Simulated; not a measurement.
# Ru3DyB2, PBE: a self-consistent calculation at fixed positions

Program: an electronic-structure code (development build), plane waves with its own PAW datasets. The cell is a known structure type with other elements put in, at an estimated volume. It was generated, and needn't be a real material.

## Input

Lengths are in Å, energies in eV and positions fractional. Keys for the starting density, mixing and convergence are left out.

```yaml
crystal:
  lattice:
    - [2.745707, 4.755701, 0.0]
    - [-2.745707, 4.755701, 0.0]
    - [0.0, 0.0, 3.045064]
  atoms:
    - { symbol: Ru, position: [0.5, 0.5, 0.5] }
    - { symbol: Ru, position: [0.5, 0.0, 0.5] }
    - { symbol: Ru, position: [0.0, 0.5, 0.5] }
    - { symbol: Dy, position: [0.0, 0.0, 0.0] }
    - { symbol: B, position: [0.3333, 0.3334, 0.0] }
    - { symbol: B, position: [0.6666, 0.6667, 0.0] }
kpoints:
  mp_grid: { grid: [4, 4, 6], shift: [0.0, 0.0, 0.5] }
magnetization:
  spin_polarized: false
scf:
  occupations: { method: fermi_dirac }
  lower_state_search: "off"
hamiltonian:
  pseudopotentials: { kind: paw }
  xc: pbe
basis:
  ecutwfc: 420
```

## Result

- Free energy: -28552.2646 eV per cell, -4758.7108 eV per atom (its zero depends on the PAW datasets)
- Energy extrapolated to zero smearing: -28551.8808 eV per cell
- Valence electrons: 74
- k-points at the start of the run: 21
- Spin: not polarised

Electrons near each atom are the smooth valence density's integral over a sphere (radii in Å: Ru 1.40, Dy 1.40, B 1.15). The spheres may overlap, only waves up to 11 Å⁻¹ are summed, and the values aren't ionic charges.

| Atom | Electrons |
|---|---|
| Ru 1 | 15.49 |
| Ru 2 | 15.49 |
| Ru 3 | 15.49 |
| Dy 4 | 17.98 |
| B 5 | 3.13 |
| B 6 | 3.13 |

Long-wave Fourier components of the smooth valence density, as its integral over the cell times exp(-iG·r), in electrons:

| h k l | d, Å | Re | Im |
|---|---|---|---|
| 0 1 0 | 4.756 | 1.08 | 0.00 |
| 1 0 0 | 4.756 | 1.08 | 0.00 |
| 1 1 0 | 4.756 | 1.08 | 0.00 |
| 0 0 1 | 3.045 | -13.7 | 0.00 |
| 1 -1 0 | 2.746 | 5.18 | 0.00 |
| 1 2 0 | 2.746 | 5.18 | 0.00 |
| 2 1 0 | 2.746 | 5.18 | 0.00 |
| 0 1 1 | 2.564 | 18.3 | 0.00 |
| 0 1 -1 | 2.564 | 18.3 | 0.00 |
| 1 0 1 | 2.564 | 18.3 | 0.00 |
| 1 0 -1 | 2.564 | 18.3 | 0.00 |
| 1 1 1 | 2.564 | 18.3 | 0.00 |
| 1 1 -1 | 2.564 | 18.3 | 0.00 |
| 0 2 0 | 2.378 | 31.8 | 0.00 |

This state isn't known to be the ground state.
